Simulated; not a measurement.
# Na2Sb4In2K4, PBE: a self-consistent calculation at fixed positions

Program: an electronic-structure code (development build), plane waves with its own PAW datasets. The cell is a known structure type with other elements put in, then strained and with its atoms displaced. It was generated, and needn't be a real material.

## Input

Lengths are in Å, energies in eV and positions fractional. Keys for the starting density, mixing and convergence are left out.

```yaml
crystal:
  lattice:
    - [0.028292, -0.001932, 6.787537]
    - [6.809707, -0.003734, 0.028242]
    - [3.386492, 7.645779, -3.381825]
  atoms:
    - { symbol: Na, position: [0.253472, 0.994433, 0.998356] }
    - { symbol: Na, position: [0.757881, 0.017996, 0.018431] }
    - { symbol: Sb, position: [0.612001, 0.610512, 0.207761] }
    - { symbol: Sb, position: [0.410484, 0.399479, 0.799307] }
    - { symbol: Sb, position: [0.890165, 0.827222, 0.809234] }
    - { symbol: Sb, position: [0.101891, 0.175649, 0.198968] }
    - { symbol: In, position: [0.755114, 0.503124, 0.986688] }
    - { symbol: In, position: [0.251546, 0.48033, 0.00948] }
    - { symbol: K, position: [0.829332, 0.407285, 0.654315] }
    - { symbol: K, position: [0.16019, 0.582798, 0.346229] }
    - { symbol: K, position: [0.675187, 0.064131, 0.341303] }
    - { symbol: K, position: [0.328772, 0.942719, 0.653222] }
kpoints:
  mp_grid: { grid: [3, 3, 3], shift: [0.0, 0.5, 0.0] }
magnetization:
  spin_polarized: false
scf:
  occupations: { method: fermi_dirac }
  lower_state_search: "off"
hamiltonian:
  pseudopotentials: { kind: paw }
  xc: pbe
basis:
  ecutwfc: 420
```

## Result

- Free energy: -46261.0808 eV per cell, -3855.0901 eV per atom (its zero depends on the PAW datasets)
- Energy extrapolated to zero smearing: -46261.0796 eV per cell
- Valence electrons: 140
- k-points at the start of the run: 14
- Spin: not polarised

Electrons near each atom are the smooth valence density's integral over a sphere (radii in Å: Na 1.40, Sb 1.40, In 1.40, K 1.40). The spheres may overlap, only waves up to 11 Å⁻¹ are summed, and the values aren't ionic charges.

| Atom | Electrons |
|---|---|
| Na 1 | 8.41 |
| Na 2 | 8.46 |
| Sb 3 | 13.26 |
| Sb 4 | 13.34 |
| Sb 5 | 13.31 |
| Sb 6 | 13.35 |
| In 7 | 11.73 |
| In 8 | 11.63 |
| K 9 | 7.86 |
| K 10 | 7.86 |
| K 11 | 7.86 |
| K 12 | 7.86 |

Long-wave Fourier components of the smooth valence density, as its integral over the cell times exp(-iG·r), in electrons:

| h k l | d, Å | Re | Im |
|---|---|---|---|
| 0 0 1 | 7.647 | 39.4 | -1.18 |
| 0 1 0 | 6.223 | -13.5 | -1.91 |
| 0 1 1 | 6.218 | -13.1 | -2.30 |
| 1 0 -1 | 6.205 | 1.59 | 2.49 |
| 1 0 0 | 6.202 | 0.64 | 2.36 |
| 1 1 0 | 4.827 | 0.55 | -0.82 |
| 1 -1 -1 | 4.787 | 2.00 | -0.28 |
| 1 1 -1 | 4.084 | 18.7 | -1.23 |
| 0 1 -1 | 4.083 | -1.52 | 0.09 |
| 1 1 1 | 4.080 | -17.4 | 2.70 |
| 0 1 2 | 4.079 | -4.81 | -4.05 |
| 1 0 -2 | 4.077 | 4.54 | -1.83 |
| 1 0 1 | 4.075 | 0.52 | -1.14 |
| 1 -1 0 | 4.058 | 21.9 | -0.38 |

This state isn't known to be the ground state.
